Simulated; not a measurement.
# ZnSe, PBE: a self-consistent calculation at fixed positions

Program: an electronic-structure code (development build), plane waves with its own PAW datasets. The cell matches entry 1538613 of the Crystallography Open Database, at 1.014 times its volume per atom.

## Input

Lengths are in Å, energies in eV and positions fractional. Keys for the starting density, mixing and convergence are left out.

```yaml
crystal:
  lattice:
    - [0.0, 2.900374, 2.900374]
    - [2.900374, 0.0, 2.900374]
    - [2.900374, 2.900374, 0.0]
  atoms:
    - { symbol: Zn, position: [0.25, 0.25, 0.25] }
    - { symbol: Se, position: [0.0, 0.0, 0.0] }
kpoints:
  mp_grid: { grid: [5, 5, 5], shift: [0.0, 0.0, 0.0] }
magnetization:
  spin_polarized: false
scf:
  occupations: { method: fermi_dirac }
  lower_state_search: "off"
hamiltonian:
  pseudopotentials: { kind: paw }
  xc: pbe
basis:
  ecutwfc: 420
```

## Result

- Free energy: -8789.5098 eV per cell, -4394.7549 eV per atom (its zero depends on the PAW datasets)
- Energy extrapolated to zero smearing: -8789.5097 eV per cell
- Valence electrons: 28
- k-points at the start of the run: 10
- Spin: not polarised

Electrons near each atom are the smooth valence density's integral over a sphere (radii in Å: Zn 1.40, Se 1.40). The spheres may overlap, only waves up to 11 Å⁻¹ are summed, and the values aren't ionic charges.

| Atom | Electrons |
|---|---|
| Zn 1 | 11.15 |
| Se 2 | 15.03 |

Long-wave Fourier components of the smooth valence density, as its integral over the cell times exp(-iG·r), in electrons:

| h k l | d, Å | Re | Im |
|---|---|---|---|
| 0 0 1 | 3.349 | 11.7 | -8.87 |
| 0 1 0 | 3.349 | 11.7 | -8.87 |
| 1 0 0 | 3.349 | 11.7 | -8.87 |
| 1 1 1 | 3.349 | 11.7 | 8.87 |
| 0 1 1 | 2.900 | 2.40 | 0.00 |
| 1 0 1 | 2.900 | 2.40 | 0.00 |
| 1 1 0 | 2.900 | 2.40 | 0.00 |
| 1 2 1 | 2.051 | 14.5 | 0.00 |
| 2 1 1 | 2.051 | 14.5 | 0.00 |
| 0 1 -1 | 2.051 | 14.5 | 0.00 |
| 1 0 -1 | 2.051 | 14.5 | 0.00 |
| 1 1 2 | 2.051 | 14.5 | 0.00 |
| 1 -1 0 | 2.051 | 14.5 | 0.00 |
| 0 1 2 | 1.749 | 6.70 | 5.67 |

This state isn't known to be the ground state.
